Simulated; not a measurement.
# Sn2Mn4, a composed functional: a self-consistent calculation at fixed positions

Program: an electronic-structure code (development build), plane waves with its own PAW datasets. The cell matches entry 1523342 of the Crystallography Open Database, at 1.039 times its volume per atom.

## Input

Lengths are in Å, energies in eV and positions fractional. Keys for the starting density, mixing and convergence are left out.

```yaml
crystal:
  lattice:
    - [4.45989272, 0.0, 0.0]
    - [-2.22994636, 3.86238456, 0.0]
    - [0.0, 0.0, 5.59917049]
  atoms:
    - { symbol: Sn, position: [0.3333, 0.6667, 0.25], spin: 0.0 }
    - { symbol: Sn, position: [0.6666, 0.3333, 0.75], spin: 0.0 }
    - { symbol: Mn, position: [0.3333, 0.6667, 0.75], spin: 4.5 }
    - { symbol: Mn, position: [0.6666, 0.3333, 0.25], spin: -4.5 }
    - { symbol: Mn, position: [0.0, 0.0, 0.0], spin: 4.5 }
    - { symbol: Mn, position: [0.0, 0.0, 0.5], spin: -4.5 }
kpoints:
  mp_grid: { grid: [5, 5, 3], shift: [0, 0, 0] }
magnetization:
  spin_polarized: true
scf:
  occupations: { method: fermi_dirac, width: 0.0147 }
hamiltonian:
  pseudopotentials: { kind: paw }
  xc:
    exchange: pbe
    correlation: pbe
    exx: { coeff: 0.427, omega: 0.156 }
basis:
  ecutwfc: 420
```

## Result

- Free energy: -27654.3271 eV per cell, -4609.0545 eV per atom (its zero depends on the PAW datasets)
- Energy extrapolated to zero smearing: -27654.3268 eV per cell
- Valence electrons: 88
- k-points at the start of the run: 38
- Spin: collinear
- Total spin moment of the cell: about -0.1 μB

Electrons near each atom are the smooth valence density's integral over a sphere (radii in Å: Sn 1.40, Mn 1.40). The spheres may overlap, only waves up to 11 Å⁻¹ are summed, and the values aren't ionic charges. The spin moments are the program's own, from other spheres that don't overlap.

| Atom | Electrons | Spin moment, μB |
|---|---|---|
| Sn 1 | 12.70 | -0.04 |
| Sn 2 | 12.70 | -0.04 |
| Mn 3 | 14.41 | 4.21 |
| Mn 4 | 14.41 | 4.21 |
| Mn 5 | 14.17 | -4.34 |
| Mn 6 | 14.17 | -4.34 |

Long-wave Fourier components of the smooth valence density, as its integral over the cell times exp(-iG·r), in electrons:

| h k l | d, Å | Re | Im |
|---|---|---|---|
| 0 1 0 | 3.862 | 1.88 | 0.00 |
| 1 0 0 | 3.862 | 1.87 | -0.01 |
| 1 -1 0 | 3.862 | 1.86 | -0.01 |
| 0 1 1 | 3.179 | -3.61 | 0.00 |
| 0 1 -1 | 3.179 | 3.61 | 0.00 |
| 1 0 1 | 3.179 | 3.61 | 0.00 |
| 1 0 -1 | 3.179 | -3.61 | 0.00 |
| 1 -1 1 | 3.179 | -3.61 | 0.00 |
| 1 -1 -1 | 3.179 | 3.61 | 0.00 |
| 0 0 2 | 2.800 | -15.4 | 0.00 |
| 0 1 2 | 2.267 | 31.4 | 0.00 |
| 0 1 -2 | 2.267 | 31.4 | 0.00 |
| 1 0 2 | 2.267 | 31.4 | 0.00 |
| 1 0 -2 | 2.267 | 31.4 | 0.00 |

This state isn't known to be the ground state.
